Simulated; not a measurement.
# Na2As4In2K4, a composed functional: a self-consistent calculation at fixed positions

Program: an electronic-structure code (development build), plane waves with its own PAW datasets. The cell is disordered. It was generated, and needn't be a real material.

## Input

Lengths are in Å, energies in eV and positions fractional. Keys for the starting density, mixing and convergence are left out.

```yaml
crystal:
  lattice:
    - [5.38416, -4.910881, 1.762108]
    - [2.198641, 5.758419, -1.634443]
    - [-1.228515, -0.167381, 8.792428]
  atoms:
    - { symbol: Na, position: [0.102999, 0.200665, 0.250959] }
    - { symbol: Na, position: [0.628134, 0.054998, 0.697614] }
    - { symbol: As, position: [0.069635, 0.599877, 0.109163] }
    - { symbol: As, position: [0.205796, 0.901868, 0.443486] }
    - { symbol: As, position: [0.384846, 0.815694, 0.928606] }
    - { symbol: As, position: [0.888614, 0.515144, 0.372434] }
    - { symbol: In, position: [0.640086, 0.244658, 0.114684] }
    - { symbol: In, position: [0.017037, 0.400524, 0.603169] }
    - { symbol: K, position: [0.812344, 0.749738, 0.84967] }
    - { symbol: K, position: [0.530726, 0.758426, 0.222839] }
    - { symbol: K, position: [0.273777, 0.267499, 0.881869] }
    - { symbol: K, position: [0.470586, 0.44832, 0.520758] }
kpoints:
  mp_grid: { grid: [3, 3, 2], shift: [0.5, 0.5, 0.0] }
magnetization:
  spin_polarized: false
scf:
  occupations: { method: fermi_dirac }
  lower_state_search: "off"
hamiltonian:
  pseudopotentials: { kind: paw }
  xc: { exchange: rpw86, correlation: pbe }
basis:
  ecutwfc: 420
```

## Result

- Free energy: -40059.9491 eV per cell, -3338.3291 eV per atom (its zero depends on the PAW datasets)
- Energy extrapolated to zero smearing: -40059.8453 eV per cell
- Valence electrons: 140
- k-points at the start of the run: 10
- Spin: not polarised

Electrons near each atom are the smooth valence density's integral over a sphere (radii in Å: Na 1.40, As 1.40, In 1.40, K 1.40). The spheres may overlap, only waves up to 11 Å⁻¹ are summed, and the values aren't ionic charges.

| Atom | Electrons |
|---|---|
| Na 1 | 8.26 |
| Na 2 | 8.29 |
| As 3 | 13.85 |
| As 4 | 13.84 |
| As 5 | 13.96 |
| As 6 | 14.02 |
| In 7 | 11.44 |
| In 8 | 11.41 |
| K 9 | 7.85 |
| K 10 | 7.90 |
| K 11 | 7.88 |
| K 12 | 7.90 |

Long-wave Fourier components of the smooth valence density, as the integral over the cell of the density times exp(-iG·r), in electrons:

| h k l | d, Å | Re | Im |
|---|---|---|---|
| 0 0 1 | 8.415 | 1.35 | -13.9 |
| 1 0 0 | 6.857 | 7.96 | -11.3 |
| 0 1 0 | 5.588 | -13.6 | 6.27 |
| 1 -1 0 | 5.473 | -33.8 | -6.95 |
| 0 1 -1 | 5.428 | 5.27 | -2.80 |
| 1 -1 1 | 5.374 | -18.8 | 18.5 |
| 1 0 1 | 5.367 | -16.5 | -13.9 |
| 1 0 -1 | 5.265 | -14.2 | 12.6 |
| 0 0 2 | 4.208 | 7.99 | 3.08 |
| 0 1 1 | 4.140 | 6.37 | 19.7 |
| 1 -1 -1 | 4.069 | 6.51 | 2.07 |
| 0 1 -2 | 3.950 | 14.2 | -1.79 |
| 1 -1 2 | 3.950 | 4.75 | 2.51 |
| 1 1 0 | 3.696 | -16.4 | -12.8 |

This state isn't known to be the ground state.
